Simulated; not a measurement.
# Sb4Br4S4, PBE: a self-consistent calculation at fixed positions

Program: an electronic-structure code (development build), plane waves with its own PAW datasets. The cell is a slab in vacuum. It was generated, and needn't be a real material.

## Input

Lengths are in Å, energies in eV and positions fractional. Keys for the starting density, mixing and convergence are left out.

```yaml
crystal:
  lattice:
    - [8.377327, 0.0, 0.0]
    - [0.233829, -9.960941, 0.0]
    - [0.0, 0.0, 11.92366]
  atoms:
    - { symbol: Sb, position: [0.886937, 0.142833, 0.252375] }
    - { symbol: Sb, position: [0.122837, 0.863239, 0.083087] }
    - { symbol: Sb, position: [0.379807, 0.371191, 0.260049] }
    - { symbol: Sb, position: [0.614531, 0.635437, 0.079472] }
    - { symbol: Br, position: [0.502695, 0.814712, 0.264997] }
    - { symbol: Br, position: [0.500908, 0.184144, 0.081051] }
    - { symbol: Br, position: [0.988678, 0.674364, 0.254349] }
    - { symbol: Br, position: [0.007797, 0.311875, 0.089937] }
    - { symbol: S, position: [0.161607, 0.043989, 0.250862] }
    - { symbol: S, position: [0.839013, 0.943044, 0.076044] }
    - { symbol: S, position: [0.649874, 0.4588, 0.251228] }
    - { symbol: S, position: [0.331853, 0.543928, 0.090155] }
kpoints:
  mp_grid: { grid: [2, 2, 1], shift: [0.5, 0.0, 0.0] }
magnetization:
  spin_polarized: false
scf:
  occupations: { method: fermi_dirac }
  lower_state_search: "off"
hamiltonian:
  pseudopotentials: { kind: paw }
  xc: pbe
basis:
  ecutwfc: 420
```

## Result

- Free energy: -40679.3002 eV per cell, -3389.9417 eV per atom (its zero depends on the PAW datasets)
- Energy extrapolated to zero smearing: -40679.2895 eV per cell
- Valence electrons: 112
- k-points at the start of the run: 2
- Spin: not polarised

Electrons near each atom are the smooth valence density's integral over a sphere (radii in Å: Sb 1.40, Br 1.40, S 1.32). The spheres may overlap, only waves up to 11 Å⁻¹ are summed, and the values aren't ionic charges.

| Atom | Electrons |
|---|---|
| Sb 1 | 12.78 |
| Sb 2 | 12.77 |
| Sb 3 | 12.81 |
| Sb 4 | 12.75 |
| Br 5 | 5.92 |
| Br 6 | 5.93 |
| Br 7 | 5.93 |
| Br 8 | 5.95 |
| S 9 | 5.16 |
| S 10 | 5.11 |
| S 11 | 5.17 |
| S 12 | 5.13 |

Long-wave Fourier components of the smooth valence density, as its integral over the cell times exp(-iG·r), in electrons:

| h k l | d, Å | Re | Im |
|---|---|---|---|
| 0 0 1 | 11.924 | 44.3 | -79.8 |
| 0 1 0 | 9.961 | -1.38 | 0.40 |
| 1 0 0 | 8.375 | -0.23 | -1.03 |
| 0 1 1 | 7.644 | -5.37 | 12.1 |
| 0 1 -1 | 7.644 | 6.33 | 8.76 |
| 1 0 1 | 6.853 | -0.64 | -0.28 |
| 1 0 -1 | 6.853 | 1.51 | 0.18 |
| 1 1 0 | 6.486 | 25.2 | -0.96 |
| 1 -1 0 | 6.338 | 26.1 | 1.00 |
| 0 0 2 | 5.962 | -22.8 | -36.6 |
| 1 1 1 | 5.697 | 11.1 | -21.1 |
| 1 1 -1 | 5.697 | 10.2 | 15.4 |
| 1 -1 1 | 5.596 | 13.0 | -21.6 |
| 1 -1 -1 | 5.596 | 7.71 | 15.5 |

This state isn't known to be the ground state.
